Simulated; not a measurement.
# RuRe, PBE: a self-consistent calculation at fixed positions

Program: an electronic-structure code (development build), plane waves with its own PAW datasets. The system is an isolated atom, molecule or cluster in a periodic box.

## Input

Lengths are in Å, energies in eV and positions fractional. Keys for the starting density, mixing and convergence are left out.

```yaml
crystal:
  lattice:
    - [13.103256, 0.0, 0.0]
    - [0.0, 12.754418, 0.0]
    - [0.0, 0.0, 15.031693]
  atoms:
    - { symbol: Ru, position: [0.572591939, 0.428962447, 0.365360465], spin: 1.59 }
    - { symbol: Re, position: [0.427408061, 0.571037553, 0.634639535], spin: 1.59 }
kpoints:
  mp_grid: { grid: [1, 1, 1], shift: [0.0, 0.0, 0.0] }
magnetization:
  spin_polarized: true
scf:
  occupations: { method: fermi_dirac }
  lower_state_search: "off"
hamiltonian:
  pseudopotentials: { kind: paw }
  xc: pbe
basis:
  ecutwfc: 420
```

## Result

- Free energy: -16732.2424 eV per cell, -8366.1212 eV per atom (its zero depends on the PAW datasets)
- Valence electrons: 31
- Spin: collinear
- Total spin moment of the cell: about 9.0 μB

Electrons near each atom are the smooth valence density's integral over a sphere (radii in Å: Ru 1.40, Re 1.40). The spheres may overlap, only waves up to 11 Å⁻¹ are summed, and the values aren't ionic charges. The spin moments are the program's own, from other spheres that don't overlap.

| Atom | Electrons | Spin moment, μB |
|---|---|---|
| Ru 1 | 14.44 | 3.74 |
| Re 2 | 12.92 | 4.96 |

Long-wave Fourier components of the smooth valence density, as its integral over the cell times exp(-iG·r), in electrons:

| h k l | d, Å | Re | Im |
|---|---|---|---|
| 0 0 1 | 15.032 | -20.0 | -0.79 |
| 1 0 0 | 13.103 | -26.9 | 0.47 |
| 0 1 0 | 12.754 | -26.9 | -0.46 |
| 1 0 1 | 9.877 | 26.9 | 0.42 |
| 1 0 -1 | 9.877 | 7.75 | -1.08 |
| 0 1 1 | 9.725 | 8.01 | 1.08 |
| 0 1 -1 | 9.725 | 26.8 | -0.43 |
| 1 1 0 | 9.140 | 28.8 | -0.01 |
| 1 -1 0 | 9.140 | 17.9 | -0.89 |
| 1 1 1 | 7.809 | -18.8 | -0.87 |
| 1 1 -1 | 7.809 | -18.4 | 0.89 |
| 1 -1 1 | 7.809 | -28.1 | 0.07 |
| 1 -1 -1 | 7.809 | 4.94 | 1.16 |
| 0 0 2 | 7.516 | -3.34 | 1.19 |

This state isn't known to be the ground state.
